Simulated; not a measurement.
# Mo2Te3, a composed functional: a self-consistent calculation at fixed positions

Program: an electronic-structure code (development build), plane waves with its own PAW datasets. The cell is a crystal's, with a point defect. It was generated, and needn't be a real material.

## Input

Lengths are in Å, energies in eV and positions fractional. Keys for the starting density, mixing and convergence are left out.

```yaml
crystal:
  lattice:
    - [1.839955, 3.083906, -0.023448]
    - [-1.680891, 2.992071, 0.031105]
    - [-0.216676, 0.017557, 13.66612]
  atoms:
    - { symbol: Mo, position: [0.293434, 0.345005, 0.247697] }
    - { symbol: Mo, position: [0.64201, 0.720227, 0.742197] }
    - { symbol: Te, position: [0.672626, 0.687381, 0.116578] }
    - { symbol: Te, position: [0.369967, 0.309016, 0.872954] }
    - { symbol: Te, position: [0.701894, 0.644153, 0.393107] }
kpoints:
  mp_grid: { grid: [6, 6, 2], shift: [0.5, 0.0, 0.0] }
magnetization:
  spin_polarized: false
scf:
  occupations: { method: cold, width: 0.0116 }
  lower_state_search: "off"
hamiltonian:
  pseudopotentials: { kind: paw }
  xc: { exchange: rpbe, correlation: lyp }
basis:
  ecutwfc: 420
```

## Result

- Free energy: -30873.8162 eV per cell, -6174.7632 eV per atom (its zero depends on the PAW datasets)
- Energy extrapolated to zero smearing: -30873.8161 eV per cell
- Valence electrons: 76
- k-points at the start of the run: 36
- Spin: not polarised

Electrons near each atom are the smooth valence density's integral over a sphere (radii in Å: Mo 1.40, Te 1.40). The spheres may overlap, only waves up to 11 Å⁻¹ are summed, and the values aren't ionic charges.

| Atom | Electrons |
|---|---|
| Mo 1 | 12.61 |
| Mo 2 | 12.42 |
| Te 3 | 14.28 |
| Te 4 | 14.25 |
| Te 5 | 14.15 |

Long-wave Fourier components of the smooth valence density, as its integral over the cell times exp(-iG·r), in electrons:

| h k l | d, Å | Re | Im |
|---|---|---|---|
| 0 0 1 | 13.661 | 9.75 | -8.92 |
| 0 0 2 | 6.830 | -20.3 | 12.3 |
| 0 0 3 | 4.554 | -10.0 | -12.7 |
| 0 0 4 | 3.415 | -12.6 | 3.91 |
| 1 0 0 | 3.114 | -21.3 | 9.20 |
| 1 0 -1 | 3.053 | -8.21 | -3.36 |
| 1 1 0 | 3.035 | -25.6 | -6.47 |
| 1 0 1 | 3.019 | -2.82 | -8.68 |
| 0 1 0 | 2.976 | -18.5 | 8.37 |
| 1 1 1 | 2.965 | -7.05 | 11.2 |
| 1 1 -1 | 2.960 | 1.01 | 2.39 |
| 0 1 1 | 2.925 | 2.26 | 0.66 |
| 0 1 -1 | 2.890 | -3.36 | -11.9 |
| 1 0 -2 | 2.861 | -0.75 | 8.54 |

This state isn't known to be the ground state.
